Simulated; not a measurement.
# F11NaZr2Ag, PBE: a self-consistent calculation at fixed positions

Program: an electronic-structure code (development build), plane waves with its own PAW datasets. The cell is a slab in vacuum. It was generated, and needn't be a real material.

## Input

Lengths are in Å, energies in eV and positions fractional. Keys for the starting density, mixing and convergence are left out.

```yaml
crystal:
  lattice:
    - [7.60641, 0.0, 0.0]
    - [-0.948733, -9.394221, 0.0]
    - [0.0, 0.0, 17.15311848]
  atoms:
    - { symbol: F, position: [0.201862, 0.628813, 0.56086477] }
    - { symbol: F, position: [0.63183, 0.751073, 0.41025275] }
    - { symbol: F, position: [0.96387, 0.709775, 0.41359732] }
    - { symbol: F, position: [0.822695, 0.687402, 0.53014778] }
    - { symbol: Na, position: [0.897963, 0.200751, 0.46649823] }
    - { symbol: F, position: [0.361829, 0.929973, 0.58974725] }
    - { symbol: F, position: [0.275185, 0.82009, 0.41557803] }
    - { symbol: F, position: [0.589559, 0.531861, 0.53092874] }
    - { symbol: Zr, position: [0.095082, 0.798796, 0.52419622] }
    - { symbol: Zr, position: [0.746705, 0.58708, 0.42435067] }
    - { symbol: F, position: [0.005407, 0.969945, 0.51633942] }
    - { symbol: F, position: [0.860527, 0.4148, 0.46286599] }
    - { symbol: F, position: [0.619135, 0.09931, 0.50770731] }
    - { symbol: F, position: [0.22792, 0.315561, 0.45435649] }
    - { symbol: Ag, position: [0.305837, 0.437555, 0.58389002] }
kpoints:
  mp_grid: { grid: [3, 2, 1], shift: [0.5, 0.0, 0.0] }
magnetization:
  spin_polarized: false
scf:
  occupations: { method: fermi_dirac }
hamiltonian:
  pseudopotentials: { kind: paw }
  xc: pbe
basis:
  ecutwfc: 420
```

## Result

- Free energy: -26341.0758 eV per cell, -1756.0717 eV per atom (its zero depends on the PAW datasets)
- Energy extrapolated to zero smearing: -26340.9063 eV per cell
- Valence electrons: 129
- k-points at the start of the run: 4
- Spin: not polarised

Electrons near each atom are the smooth valence density's integral over a sphere (radii in Å: F 0.96, Na 1.40, Zr 1.40, Ag 1.40). The spheres may overlap, only waves up to 11 Å⁻¹ are summed, and the values aren't ionic charges.

| Atom | Electrons |
|---|---|
| F 1 | 6.75 |
| F 2 | 6.72 |
| F 3 | 6.76 |
| F 4 | 6.71 |
| Na 5 | 8.28 |
| F 6 | 6.52 |
| F 7 | 6.58 |
| F 8 | 6.64 |
| Zr 9 | 10.21 |
| Zr 10 | 10.46 |
| F 11 | 6.77 |
| F 12 | 6.72 |
| F 13 | 6.47 |
| F 14 | 6.54 |
| Ag 15 | 17.76 |

Long-wave Fourier components of the smooth valence density, as the integral over the cell of the density times exp(-iG·r), in electrons:

| h k l | d, Å | Re | Im |
|---|---|---|---|
| 0 0 1 | 17.153 | -118 | -0.30 |
| 0 1 0 | 9.394 | -22.4 | 23.6 |
| 0 0 2 | 8.577 | 88.6 | 0.23 |
| 0 1 1 | 8.239 | 25.1 | -22.2 |
| 0 1 -1 | 8.239 | 14.0 | -17.9 |
| 1 0 0 | 7.568 | 11.1 | -6.75 |
| 1 0 1 | 6.924 | 4.65 | -2.25 |
| 1 0 -1 | 6.924 | -28.4 | 10.9 |
| 0 1 2 | 6.334 | -19.3 | 14.4 |
| 0 1 -2 | 6.334 | -4.38 | 7.25 |
| 1 -1 0 | 6.206 | 6.94 | -7.30 |
| 1 -1 1 | 5.836 | -12.4 | 8.27 |
| 1 -1 -1 | 5.836 | 0.10 | 6.20 |
| 0 0 3 | 5.718 | -50.2 | 0.44 |

This state isn't known to be the ground state.
